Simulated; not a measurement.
# PdRb2Br6, r2SCAN: a self-consistent calculation at fixed positions

Program: an electronic-structure code (development build), plane waves with its own PAW datasets. The cell is a known structure type with other elements put in, at an estimated volume. It was generated, and needn't be a real material.

## Input

Lengths are in Å, energies in eV and positions fractional. Keys for the starting density, mixing and convergence are left out.

```yaml
crystal:
  lattice:
    - [0.0, 5.236212, 5.236212]
    - [5.236212, 0.0, 5.236212]
    - [5.236212, 5.236212, 0.0]
  atoms:
    - { symbol: Pd, position: [0.0, 0.0, 0.0] }
    - { symbol: Rb, position: [0.25, 0.25, 0.25] }
    - { symbol: Rb, position: [0.75, 0.75, 0.75] }
    - { symbol: Br, position: [0.76, 0.24, 0.24] }
    - { symbol: Br, position: [0.24, 0.76, 0.24] }
    - { symbol: Br, position: [0.24, 0.76, 0.76] }
    - { symbol: Br, position: [0.76, 0.24, 0.76] }
    - { symbol: Br, position: [0.24, 0.24, 0.76] }
    - { symbol: Br, position: [0.76, 0.76, 0.24] }
kpoints:
  mp_grid: { grid: [3, 3, 3], shift: [0.0, 0.0, 0.0] }
magnetization:
  spin_polarized: false
scf:
  occupations: { method: fermi_dirac, width: 0.022 }
  lower_state_search: "off"
hamiltonian:
  pseudopotentials: { kind: paw }
  xc: r2scan
basis:
  ecutwfc: 500
```

## Result

- Free energy: -30309.2246 eV per cell, -3367.6916 eV per atom (its zero depends on the PAW datasets)
- Energy extrapolated to zero smearing: -30309.2246 eV per cell
- Valence electrons: 78
- k-points at the start of the run: 4
- Spin: not polarised

Electrons near each atom are the smooth valence density's integral over a sphere (radii in Å: Pd 1.40, Rb 1.40, Br 1.40). The spheres may overlap, only waves up to 11 Å⁻¹ are summed, and the values aren't ionic charges.

| Atom | Electrons |
|---|---|
| Pd 1 | 17.25 |
| Rb 2 | 7.44 |
| Rb 3 | 7.44 |
| Br 4 | 6.06 |
| Br 5 | 6.06 |
| Br 6 | 6.06 |
| Br 7 | 6.06 |
| Br 8 | 6.06 |
| Br 9 | 6.06 |

Long-wave Fourier components of the smooth valence density, as its integral over the cell times exp(-iG·r), in electrons:

| h k l | d, Å | Re | Im |
|---|---|---|---|
| 0 0 1 | 6.046 | 18.0 | 0.00 |
| 0 1 0 | 6.046 | 18.0 | 0.00 |
| 1 0 0 | 6.046 | 18.0 | 0.00 |
| 1 1 1 | 6.046 | 18.0 | 0.00 |
| 0 1 1 | 5.236 | 12.5 | 0.00 |
| 1 0 1 | 5.236 | 12.5 | 0.00 |
| 1 1 0 | 5.236 | 12.5 | 0.00 |
| 0 1 -1 | 3.703 | 15.7 | 0.00 |
| 1 0 -1 | 3.703 | 15.7 | 0.00 |
| 1 1 2 | 3.703 | 15.7 | 0.00 |
| 1 2 1 | 3.703 | 15.7 | 0.00 |
| 1 -1 0 | 3.703 | 15.7 | 0.00 |
| 2 1 1 | 3.703 | 15.7 | 0.00 |
| 0 1 2 | 3.158 | 11.6 | 0.00 |

This state isn't known to be the ground state.
